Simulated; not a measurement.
# Zr2Ir, a composed functional: a self-consistent calculation at fixed positions

Program: an electronic-structure code (development build), plane waves with its own PAW datasets. The cell is a known structure type with other elements put in, at an estimated volume. It was generated, and needn't be a real material.

## Input

Lengths are in Å, energies in eV and positions fractional. Keys for the starting density, mixing and convergence are left out.

```yaml
crystal:
  lattice:
    - [0.0, 3.149021, 0.0]
    - [3.149021, 0.0, 0.0]
    - [1.57451, 1.57451, -5.533884]
  atoms:
    - { symbol: Zr, position: [0.34, 0.34, 0.32] }
    - { symbol: Zr, position: [0.66, 0.66, 0.68] }
    - { symbol: Ir, position: [0.0, 0.0, 0.0] }
kpoints:
  mp_grid: { grid: [6, 6, 3], shift: [0.0, 0.0, 0.5] }
magnetization:
  spin_polarized: false
scf:
  occupations: { method: fermi_dirac }
  lower_state_search: "off"
hamiltonian:
  pseudopotentials: { kind: paw }
  xc: { exchange: r2scan, correlation: pbesol }
basis:
  ecutwfc: 500
```

## Result

- Free energy: -20367.4439 eV per cell, -6789.1480 eV per atom (its zero depends on the PAW datasets)
- Energy extrapolated to zero smearing: -20367.4170 eV per cell
- Valence electrons: 41
- k-points at the start of the run: 34
- Spin: not polarised

Electrons near each atom are the smooth valence density's integral over a sphere (radii in Å: Zr 1.40, Ir 1.40). The spheres may overlap, only waves up to 11 Å⁻¹ are summed, and the values aren't ionic charges.

| Atom | Electrons |
|---|---|
| Zr 1 | 10.23 |
| Zr 2 | 10.23 |
| Ir 3 | 16.07 |

Long-wave Fourier components of the smooth valence density, as the integral over the cell of the density times exp(-iG·r), in electrons:

| h k l | d, Å | Re | Im |
|---|---|---|---|
| 0 0 1 | 5.534 | 6.27 | 0.00 |
| 0 1 0 | 3.029 | 3.68 | 0.00 |
| 0 1 1 | 3.029 | 3.68 | 0.00 |
| 1 0 0 | 3.029 | 3.68 | 0.00 |
| 1 0 1 | 3.029 | 3.68 | 0.00 |
| 0 0 2 | 2.767 | 2.40 | 0.00 |
| 0 1 2 | 2.395 | 16.2 | 0.00 |
| 1 0 2 | 2.395 | 16.2 | 0.00 |
| 0 1 -1 | 2.395 | 16.2 | 0.00 |
| 1 0 -1 | 2.395 | 16.2 | 0.00 |
| 1 1 1 | 2.227 | 14.4 | 0.00 |
| 1 -1 0 | 2.227 | 14.4 | 0.00 |
| 1 1 0 | 2.066 | 3.23 | 0.00 |
| 1 1 2 | 2.066 | 3.23 | 0.00 |

This state isn't known to be the ground state.
